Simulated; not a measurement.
# W4Hf2, r2SCANh: a self-consistent calculation at fixed positions

Program: an electronic-structure code (development build), plane waves with its own PAW datasets. The cell matches entry 1537908 of the Crystallography Open Database, at 1.001 times its volume per atom.

## Input

Lengths are in Å, energies in eV and positions fractional. Keys for the starting density, mixing and convergence are left out.

```yaml
crystal:
  lattice:
    - [0.0, 3.796762, 3.796762]
    - [3.796762, 0.0, 3.796762]
    - [3.796762, 3.796762, 0.0]
  atoms:
    - { symbol: W, position: [0.625, 0.625, 0.625] }
    - { symbol: W, position: [0.125, 0.625, 0.625] }
    - { symbol: W, position: [0.625, 0.625, 0.125] }
    - { symbol: W, position: [0.625, 0.125, 0.625] }
    - { symbol: Hf, position: [0.0, 0.0, 0.0] }
    - { symbol: Hf, position: [0.25, 0.25, 0.25] }
kpoints:
  mp_grid: { grid: [3, 3, 3], shift: [0, 0, 0] }
magnetization:
  spin_polarized: false
scf:
  occupations: { method: fermi_dirac }
hamiltonian:
  pseudopotentials: { kind: paw }
  xc: r2scanh
basis:
  ecutwfc: 500
```

## Result

The hybrid ran on the mesh above. Its free energy and density were then corrected to a 4×4×4 mesh, by adding the change that an r2SCAN run showed between the two meshes.

- Free energy: -73046.1216 eV per cell, -12174.3536 eV per atom (its zero depends on the PAW datasets)
- Valence electrons: 108
- k-points at the start of the run: 4
- Spin: not polarised

Electrons near each atom are the smooth valence density's integral over a sphere (radii in Å: W 1.40, Hf 1.40). The spheres may overlap, only waves up to 11 Å⁻¹ are summed, and the values aren't ionic charges.

| Atom | Electrons |
|---|---|
| W 1 | 12.68 |
| W 2 | 12.68 |
| W 3 | 12.68 |
| W 4 | 12.68 |
| Hf 5 | 23.88 |
| Hf 6 | 23.88 |

Long-wave Fourier components of the smooth valence density, as its integral over the cell times exp(-iG·r), in electrons:

| h k l | d, Å | Re | Im |
|---|---|---|---|
| 0 0 1 | 4.384 | 6.69 | -6.69 |
| 0 1 0 | 4.384 | 6.69 | -6.69 |
| 1 0 0 | 4.384 | 6.69 | -6.69 |
| 1 1 1 | 4.384 | 6.69 | 6.69 |
| 0 1 -1 | 2.685 | 32.1 | 0.00 |
| 1 0 -1 | 2.685 | 32.1 | 0.00 |
| 1 1 2 | 2.685 | 32.1 | 0.00 |
| 1 2 1 | 2.685 | 32.1 | 0.00 |
| 1 -1 0 | 2.685 | 32.1 | 0.00 |
| 2 1 1 | 2.685 | 32.1 | 0.00 |
| 0 1 2 | 2.289 | 21.0 | 21.0 |
| 0 2 1 | 2.289 | 21.0 | 21.0 |
| 1 0 2 | 2.289 | 21.0 | 21.0 |
| 1 1 -1 | 2.289 | 21.0 | -21.0 |

This state isn't known to be the ground state.
